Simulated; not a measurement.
# Br7Be4Te, r2SCAN: a self-consistent calculation at fixed positions

Program: an electronic-structure code (development build), plane waves with its own PAW datasets. The cell is a known structure type with other elements put in, at an estimated volume, with no exact symmetry. It was generated, and needn't be a real material.

## Input

Lengths are in Å, energies in eV and positions fractional. Keys for the starting density, mixing and convergence are left out.

```yaml
crystal:
  lattice:
    - [-0.05034106, 5.11399245, 5.02020417]
    - [4.99782193, -0.1665227, 5.1363848]
    - [4.95713064, 5.18948381, -0.12583242]
  atoms:
    - { symbol: Br, position: [0.75118, 0.761433, 0.7366] }
    - { symbol: Br, position: [0.728478, 0.26411, 0.253286] }
    - { symbol: Br, position: [0.736917, 0.256698, 0.725427] }
    - { symbol: Br, position: [0.246825, 0.756231, 0.731664] }
    - { symbol: Br, position: [0.250259, 0.738823, 0.257354] }
    - { symbol: Br, position: [0.731345, 0.760968, 0.262073] }
    - { symbol: Br, position: [0.268406, 0.243015, 0.725284] }
    - { symbol: Be, position: [0.630335, 0.635783, 0.605053] }
    - { symbol: Be, position: [0.122623, 0.621849, 0.612496] }
    - { symbol: Be, position: [0.629865, 0.624759, 0.115684] }
    - { symbol: Be, position: [0.633335, 0.109426, 0.634613] }
    - { symbol: Te, position: [0.978428, 0.010463, 0.995181] }
kpoints:
  mp_grid: { grid: [3, 3, 3], shift: [0.5, 0.0, 0.0] }
magnetization:
  spin_polarized: false
scf:
  occupations: { method: fermi_dirac }
  lower_state_search: "off"
hamiltonian:
  pseudopotentials: { kind: paw }
  xc: r2scan
basis:
  ecutwfc: 500
```

## Result

- Free energy: -26915.3296 eV per cell, -2242.9441 eV per atom (its zero depends on the PAW datasets)
- Energy extrapolated to zero smearing: -26915.2294 eV per cell
- Valence electrons: 73
- k-points at the start of the run: 14
- Spin: not polarised

Electrons near each atom are the smooth valence density's integral over a sphere (radii in Å: Br 1.40, Be 1.31, Te 1.40). The spheres may overlap, only waves up to 11 Å⁻¹ are summed, and the values aren't ionic charges.

| Atom | Electrons |
|---|---|
| Br 1 | 6.36 |
| Br 2 | 6.29 |
| Br 3 | 6.36 |
| Br 4 | 6.30 |
| Br 5 | 6.29 |
| Br 6 | 6.37 |
| Br 7 | 6.28 |
| Be 8 | 2.22 |
| Be 9 | 2.16 |
| Be 10 | 2.06 |
| Be 11 | 2.53 |
| Te 12 | 14.49 |

Long-wave Fourier components of the smooth valence density, as its integral over the cell times exp(-iG·r), in electrons:

| h k l | d, Å | Re | Im |
|---|---|---|---|
| 0 1 0 | 6.036 | 12.0 | 6.44 |
| 0 0 1 | 5.973 | 7.99 | 7.40 |
| 1 0 0 | 5.864 | 9.30 | 9.11 |
| 1 1 1 | 5.787 | 10.9 | -6.00 |
| 1 0 1 | 5.230 | 18.3 | 2.49 |
| 1 1 0 | 5.137 | 18.2 | 2.16 |
| 0 1 1 | 5.002 | 18.2 | 0.65 |
| 0 1 -1 | 3.753 | 6.99 | -2.19 |
| 1 -1 0 | 3.648 | 6.93 | 1.35 |
| 1 0 -1 | 3.588 | 7.47 | 0.76 |
| 1 1 2 | 3.583 | 7.11 | 0.08 |
| 2 1 1 | 3.582 | 6.82 | 2.06 |
| 1 2 1 | 3.579 | 6.98 | 1.05 |
| 1 -1 1 | 3.192 | 11.4 | 4.54 |

This state isn't known to be the ground state.
